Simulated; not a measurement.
# Cu2La2Se2O2, a composed functional: a self-consistent calculation at fixed positions

Program: an electronic-structure code (development build), plane waves with its own PAW datasets. The cell matches entry 1532344 of the Crystallography Open Database, at 1.002 times its volume per atom.

## Input

Lengths are in Å, energies in eV and positions fractional. Keys for the starting density, mixing and convergence are left out.

```yaml
crystal:
  lattice:
    - [4.07035316, 0.0, 0.0]
    - [0.0, 4.07035316, 0.0]
    - [0.0, 0.0, 8.80449359]
  atoms:
    - { symbol: Cu, position: [0.25, 0.75, 0.5] }
    - { symbol: Cu, position: [0.75, 0.25, 0.5] }
    - { symbol: La, position: [0.25, 0.25, 0.1398] }
    - { symbol: La, position: [0.75, 0.75, 0.8602] }
    - { symbol: Se, position: [0.25, 0.25, 0.6698] }
    - { symbol: Se, position: [0.75, 0.75, 0.3302] }
    - { symbol: O, position: [0.25, 0.75, 0.0] }
    - { symbol: O, position: [0.75, 0.25, 0.0] }
kpoints:
  mp_grid: { grid: [5, 5, 2], shift: [0.5, 0.5, 0.5] }
magnetization:
  spin_polarized: false
scf:
  occupations: { method: gaussian, width: 0.0172 }
  lower_state_search: "off"
hamiltonian:
  pseudopotentials: { kind: paw }
  xc:
    exchange: { pbe: { weight: 1.0, kappa: 0.459, mu: 0.2325 } }
    correlation: lyp
basis:
  ecutwfc: 420
```

## Result

- Free energy: -37810.8896 eV per cell, -4726.3612 eV per atom (its zero depends on the PAW datasets)
- Energy extrapolated to zero smearing: -37810.8896 eV per cell
- Valence electrons: 104
- k-points at the start of the run: 6
- Spin: not polarised

Electrons near each atom are the smooth valence density's integral over a sphere (radii in Å: Cu 1.40, La 1.40, Se 1.40, O 0.95). The spheres may overlap, only waves up to 11 Å⁻¹ are summed, and the values aren't ionic charges.

| Atom | Electrons |
|---|---|
| Cu 1 | 18.49 |
| Cu 2 | 18.49 |
| La 3 | 8.29 |
| La 4 | 8.29 |
| Se 5 | 15.18 |
| Se 6 | 15.18 |
| O 7 | 5.72 |
| O 8 | 5.72 |

Long-wave Fourier components of the smooth valence density, as its integral over the cell times exp(-iG·r), in electrons:

| h k l | d, Å | Re | Im |
|---|---|---|---|
| 0 0 1 | 8.805 | -27.4 | 0.00 |
| 0 0 2 | 4.402 | 27.5 | 0.00 |
| 0 1 1 | 3.695 | 13.2 | 0.00 |
| 0 1 -1 | 3.695 | -13.2 | 0.00 |
| 1 0 1 | 3.695 | 13.2 | 0.00 |
| 1 0 -1 | 3.695 | -13.2 | 0.00 |
| 0 1 2 | 2.989 | -26.3 | 0.00 |
| 0 1 -2 | 2.989 | 26.3 | 0.00 |
| 1 0 2 | 2.989 | -26.3 | 0.00 |
| 1 0 -2 | 2.989 | 26.3 | 0.00 |
| 0 0 3 | 2.935 | -5.23 | 0.00 |
| 1 1 0 | 2.878 | 8.79 | 0.00 |
| 1 -1 0 | 2.878 | -8.79 | 0.00 |
| 1 1 1 | 2.736 | -13.9 | 0.00 |

This state isn't known to be the ground state.
